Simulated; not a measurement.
# Ca4Cu2O6, PBE +U: a self-consistent calculation at fixed positions

Program: an electronic-structure code (development build), plane waves with its own PAW datasets. The cell matches entry 2002257 of the Crystallography Open Database, at 1.012 times its volume per atom.

## Input

Lengths are in Å, energies in eV and positions fractional. Keys for the starting density, mixing and convergence are left out.

```yaml
crystal:
  lattice:
    - [0.0, 3.79434103, 0.0]
    - [6.1443424, -1.89717052, 1.63611503]
    - [-12.2886848, 0.0, 3.27223007]
  atoms:
    - { symbol: Ca, position: [0.325, 0.65, 0.175] }
    - { symbol: Ca, position: [0.825, 0.65, 0.675] }
    - { symbol: Ca, position: [0.175, 0.35, 0.325] }
    - { symbol: Ca, position: [0.675, 0.35, 0.825] }
    - { symbol: Cu, position: [0.0, 0.0, 0.5], spin: 1.0 }
    - { symbol: Cu, position: [0.5, 0.0, 0.0], spin: -1.0 }
    - { symbol: O, position: [0.42, 0.84, 0.08] }
    - { symbol: O, position: [0.92, 0.84, 0.58] }
    - { symbol: O, position: [0.08, 0.16, 0.42] }
    - { symbol: O, position: [0.58, 0.16, 0.92] }
    - { symbol: O, position: [0.0, 0.0, 0.0] }
    - { symbol: O, position: [0.5, 0.0, 0.5] }
kpoints:
  mp_grid: { grid: [6, 6, 3], shift: [0.0, 0.5, 0.0] }
magnetization:
  spin_polarized: true
scf:
  occupations: { method: gaussian, width: 0.0447 }
hamiltonian:
  pseudopotentials: { kind: paw }
  xc: pbe
  hubbard:
    projectors: all-electron-ortho-atomic
    sites: [{ species: Cu, l: d, u: 7.05, j: 0.89 }]
basis:
  ecutwfc: 420
```

## Result

- Free energy: -23930.9400 eV per cell, -1994.2450 eV per atom (its zero depends on the PAW datasets)
- Energy extrapolated to zero smearing: -23930.9400 eV per cell
- Valence electrons: 114
- k-points at the start of the run: 33
- Spin: collinear, with every site's spin moment under 0.01 μB

Electrons near each atom are the smooth valence density's integral over a sphere (radii in Å: Ca 1.40, Cu 1.40, O 0.95). The spheres may overlap, only waves up to 11 Å⁻¹ are summed, and the values aren't ionic charges.

| Atom | Electrons |
|---|---|
| Ca 1 | 8.60 |
| Ca 2 | 8.60 |
| Ca 3 | 8.60 |
| Ca 4 | 8.60 |
| Cu 5 | 19.34 |
| Cu 6 | 19.34 |
| O 7 | 5.64 |
| O 8 | 5.64 |
| O 9 | 5.64 |
| O 10 | 5.64 |
| O 11 | 5.69 |
| O 12 | 5.69 |

Long-wave Fourier components of the smooth valence density, as its integral over the cell times exp(-iG·r), in electrons:

| h k l | d, Å | Re | Im |
|---|---|---|---|
| 0 1 -2 | 6.144 | 26.5 | 0.00 |
| 1 0 -1 | 3.626 | -16.6 | 0.00 |
| 1 -1 1 | 3.626 | -16.6 | 0.00 |
| 0 0 2 | 3.162 | 35.2 | 0.00 |
| 0 1 0 | 3.162 | 35.2 | 0.00 |
| 0 2 -4 | 3.072 | 7.97 | 0.00 |
| 1 1 -3 | 2.784 | -22.4 | 0.00 |
| 1 -2 3 | 2.784 | -22.4 | 0.00 |
| 0 1 -4 | 2.557 | 37.5 | 0.00 |
| 0 2 -2 | 2.557 | 37.5 | 0.00 |
| 1 0 1 | 2.478 | -53.0 | 0.00 |
| 1 -1 -1 | 2.478 | -53.0 | 0.00 |
| 1 0 -3 | 2.298 | -6.46 | 0.00 |
| 1 -1 3 | 2.298 | -6.46 | 0.00 |

This state isn't known to be the ground state.
